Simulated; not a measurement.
# Li8Ca4, a composed functional: a self-consistent calculation at fixed positions

Program: an electronic-structure code (development build), plane waves with its own PAW datasets. The cell is a slab in vacuum. It was generated, and needn't be a real material.

## Input

Lengths are in Å, energies in eV and positions fractional. Keys for the starting density, mixing and convergence are left out.

```yaml
crystal:
  lattice:
    - [6.162628, 0.0, 0.0]
    - [-3.147051, -5.417574, 0.0]
    - [0.0, 0.0, 26.254569]
  atoms:
    - { symbol: Li, position: [0.775585, 0.631997, 0.58292611] }
    - { symbol: Li, position: [0.655376, 0.82829, 0.39323459] }
    - { symbol: Li, position: [0.763461, 0.113137, 0.58067508] }
    - { symbol: Li, position: [0.15086, 0.324365, 0.39465889] }
    - { symbol: Li, position: [0.261194, 0.118028, 0.58383822] }
    - { symbol: Li, position: [0.152493, 0.816077, 0.39477963] }
    - { symbol: Ca, position: [0.612032, 0.294877, 0.51235417] }
    - { symbol: Ca, position: [0.339226, 0.669545, 0.32375317] }
    - { symbol: Ca, position: [0.582146, 0.275594, 0.65270593] }
    - { symbol: Ca, position: [0.299894, 0.640447, 0.46568996] }
    - { symbol: Li, position: [0.961201, 0.974632, 0.48832491] }
    - { symbol: Li, position: [0.919393, 0.941208, 0.67624683] }
kpoints:
  mp_grid: { grid: [4, 4, 1], shift: [0.0, 0.5, 0.0] }
magnetization:
  spin_polarized: false
scf:
  occupations: { method: fermi_dirac }
  lower_state_search: "off"
hamiltonian:
  pseudopotentials: { kind: paw }
  xc: { exchange: rpbe, correlation: pbe }
efield:
  axis: 3
  dipole_correction: true
  amplitude: 0.02
basis:
  ecutwfc: 420
```

## Result

- Free energy: -8919.6517 eV per cell, -743.3043 eV per atom (its zero depends on the PAW datasets)
- Energy extrapolated to zero smearing: -8919.5040 eV per cell
- Valence electrons: 64
- k-points at the start of the run: 8
- Spin: not polarised

Electrons near each atom are the smooth valence density's integral over a sphere (radii in Å: Li 1.40, Ca 1.40). The spheres may overlap, only waves up to 11 Å⁻¹ are summed, and the values aren't ionic charges.

| Atom | Electrons |
|---|---|
| Li 1 | 2.62 |
| Li 2 | 2.64 |
| Li 3 | 2.64 |
| Li 4 | 2.62 |
| Li 5 | 2.66 |
| Li 6 | 2.63 |
| Ca 7 | 8.44 |
| Ca 8 | 8.43 |
| Ca 9 | 8.42 |
| Ca 10 | 8.45 |
| Li 11 | 2.51 |
| Li 12 | 2.38 |

Long-wave Fourier components of the smooth valence density, as its integral over the cell times exp(-iG·r), in electrons:

| h k l | d, Å | Re | Im |
|---|---|---|---|
| 0 0 1 | 26.255 | -48.7 | -0.75 |
| 0 0 2 | 13.127 | 16.9 | 0.27 |
| 0 0 3 | 8.752 | 4.91 | 0.28 |
| 0 0 4 | 6.564 | -4.63 | 1.05 |
| 0 1 0 | 5.418 | -4.65 | -0.39 |
| 1 -1 0 | 5.385 | -6.65 | -0.15 |
| 1 0 0 | 5.329 | -13.0 | -2.99 |
| 0 1 1 | 5.306 | 19.0 | 7.00 |
| 0 1 -1 | 5.306 | -11.9 | -3.56 |
| 1 -1 1 | 5.275 | 20.9 | 5.12 |
| 1 -1 -1 | 5.275 | -10.9 | -2.53 |
| 0 0 5 | 5.251 | -7.45 | -3.70 |
| 1 0 1 | 5.222 | -4.78 | 0.54 |
| 1 0 -1 | 5.222 | 23.3 | 2.16 |

This state isn't known to be the ground state.
